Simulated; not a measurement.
# Cu2LaPt3Zn, a composed functional: a self-consistent calculation at fixed positions

Program: an electronic-structure code (development build), plane waves with its own PAW datasets. The cell is a stack of two films. It was generated, and needn't be a real material.

## Input

Lengths are in Å, energies in eV and positions fractional. Keys for the starting density, mixing and convergence are left out.

```yaml
crystal:
  lattice:
    - [3.907392, 0.006748, 0.005639]
    - [-0.00722, -4.166501, -0.00214]
    - [0.012138, 0.004305, 8.373094]
  atoms:
    - { symbol: Cu, position: [0.970125, 0.754071, 0.379195] }
    - { symbol: Cu, position: [0.958475, 0.749149, 0.08583] }
    - { symbol: La, position: [0.464758, 0.242266, 0.232331] }
    - { symbol: Pt, position: [0.166458, 0.987401, 0.640406] }
    - { symbol: Pt, position: [0.212437, 0.437827, 0.876201] }
    - { symbol: Pt, position: [0.664994, 0.93376, 0.865018] }
    - { symbol: Zn, position: [0.700112, 0.457737, 0.647056] }
kpoints:
  mp_grid: { grid: [5, 4, 2], shift: [0.5, 0.5, 0.5] }
magnetization:
  spin_polarized: false
scf:
  occupations: { method: fermi_dirac }
  lower_state_search: "off"
hamiltonian:
  pseudopotentials: { kind: paw }
  xc: { exchange: r2scan, correlation: pbesol }
basis:
  ecutwfc: 500
```

## Result

- Free energy: -60529.4138 eV per cell, -8647.0591 eV per atom (its zero depends on the PAW datasets)
- Energy extrapolated to zero smearing: -60529.3453 eV per cell
- Valence electrons: 115
- k-points at the start of the run: 20
- Spin: not polarised

Electrons near each atom are the smooth valence density's integral over a sphere (radii in Å: Cu 1.40, La 1.40, Pt 1.40, Zn 1.40). The spheres may overlap, only waves up to 11 Å⁻¹ are summed, and the values aren't ionic charges.

| Atom | Electrons |
|---|---|
| Cu 1 | 18.51 |
| Cu 2 | 18.86 |
| La 3 | 8.20 |
| Pt 4 | 16.95 |
| Pt 5 | 17.00 |
| Pt 6 | 17.06 |
| Zn 7 | 11.18 |

Long-wave Fourier components of the smooth valence density, as its integral over the cell times exp(-iG·r), in electrons:

| h k l | d, Å | Re | Im |
|---|---|---|---|
| 0 0 1 | 8.373 | 9.05 | 15.1 |
| 0 0 2 | 4.186 | -4.10 | 5.00 |
| 0 1 0 | 4.167 | 4.79 | 25.6 |
| 1 0 0 | 3.907 | 25.9 | 2.00 |
| 0 1 -1 | 3.732 | -18.3 | -0.39 |
| 0 1 1 | 3.729 | 10.7 | 4.97 |
| 1 0 1 | 3.545 | 1.63 | -12.3 |
| 1 0 -1 | 3.537 | -7.95 | 14.9 |
| 0 1 -2 | 2.955 | 2.68 | 13.6 |
| 0 1 2 | 2.952 | -5.40 | 8.48 |
| 1 0 2 | 2.861 | 11.3 | -2.00 |
| 1 -1 0 | 2.855 | 12.5 | -28.2 |
| 1 0 -2 | 2.852 | 10.6 | 3.77 |
| 1 1 0 | 2.845 | -11.2 | 30.3 |

This state isn't known to be the ground state.
